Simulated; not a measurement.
# GeCu2Se4Cd, r2SCAN with spin-orbit coupling: a self-consistent calculation at fixed positions

Program: an electronic-structure code (development build), plane waves with its own PAW datasets. The cell matches entry 1531472 of the Crystallography Open Database, at 1.026 times its volume per atom.

## Input

Lengths are in Å, energies in eV and positions fractional. Keys for the starting density, mixing and convergence are left out.

```yaml
crystal:
  lattice:
    - [0.0, 5.798461, 0.0]
    - [5.798461, 0.0, 0.0]
    - [2.899231, 2.899231, -5.574974]
  atoms:
    - { symbol: Ge, position: [0.5, 0.5, 0.0] }
    - { symbol: Cu, position: [0.25, 0.75, 0.5] }
    - { symbol: Cu, position: [0.75, 0.25, 0.5] }
    - { symbol: Se, position: [0.4042, 0.4042, 0.7326] }
    - { symbol: Se, position: [0.5958, 0.1368, 0.2674] }
    - { symbol: Se, position: [0.8632, 0.8632, 0.7326] }
    - { symbol: Se, position: [0.1368, 0.5958, 0.2674] }
    - { symbol: Cd, position: [0.0, 0.0, 0.0] }
kpoints:
  mp_grid: { grid: [4, 4, 3], shift: [0.0, 0.0, 0.5] }
magnetization:
  noncollinear: true
  spin_orbit: true
scf:
  occupations: { method: fermi_dirac }
hamiltonian:
  pseudopotentials: { kind: paw_fr }
  xc: r2scan
basis:
  ecutwfc: 500
```

## Result

- Free energy: -47722.0861 eV per cell, -5965.2608 eV per atom (its zero depends on the PAW datasets)
- Energy extrapolated to zero smearing: -47722.0845 eV per cell
- Valence electrons: 136
- k-points at the start of the run: 17
- Spin: spinor wavefunctions, with every site's spin moment under 0.01 μB

Electrons near each atom are the smooth valence density's integral over a sphere (radii in Å: Ge 1.40, Cu 1.40, Se 1.40, Cd 1.40). The spheres may overlap, only waves up to 11 Å⁻¹ are summed, and the values aren't ionic charges.

| Atom | Electrons |
|---|---|
| Ge 1 | 13.03 |
| Cu 2 | 18.56 |
| Cu 3 | 18.56 |
| Se 4 | 15.14 |
| Se 5 | 15.14 |
| Se 6 | 15.14 |
| Se 7 | 15.14 |
| Cd 8 | 18.69 |

Long-wave Fourier components of the smooth valence density, as its integral over the cell times exp(-iG·r), in electrons:

| h k l | d, Å | Re | Im |
|---|---|---|---|
| 0 0 1 | 5.575 | -11.3 | 0.00 |
| 0 1 1 | 5.144 | 0.44 | 0.00 |
| 1 0 0 | 5.144 | 0.44 | 0.00 |
| 0 1 0 | 5.144 | 0.44 | 0.00 |
| 1 0 1 | 5.144 | 0.44 | 0.00 |
| 1 1 1 | 4.100 | -4.99 | 0.00 |
| 1 -1 0 | 4.100 | -4.99 | 0.00 |
| 1 1 0 | 3.303 | 54.6 | 45.2 |
| 1 1 2 | 3.303 | 54.6 | -45.2 |
| 1 -1 -1 | 3.303 | 54.6 | -45.2 |
| 1 -1 1 | 3.303 | 54.6 | 45.2 |
| 0 1 2 | 3.129 | 8.77 | 0.00 |
| 1 0 -1 | 3.129 | 8.77 | 0.00 |
| 0 1 -1 | 3.129 | 8.77 | 0.00 |

This state isn't known to be the ground state.
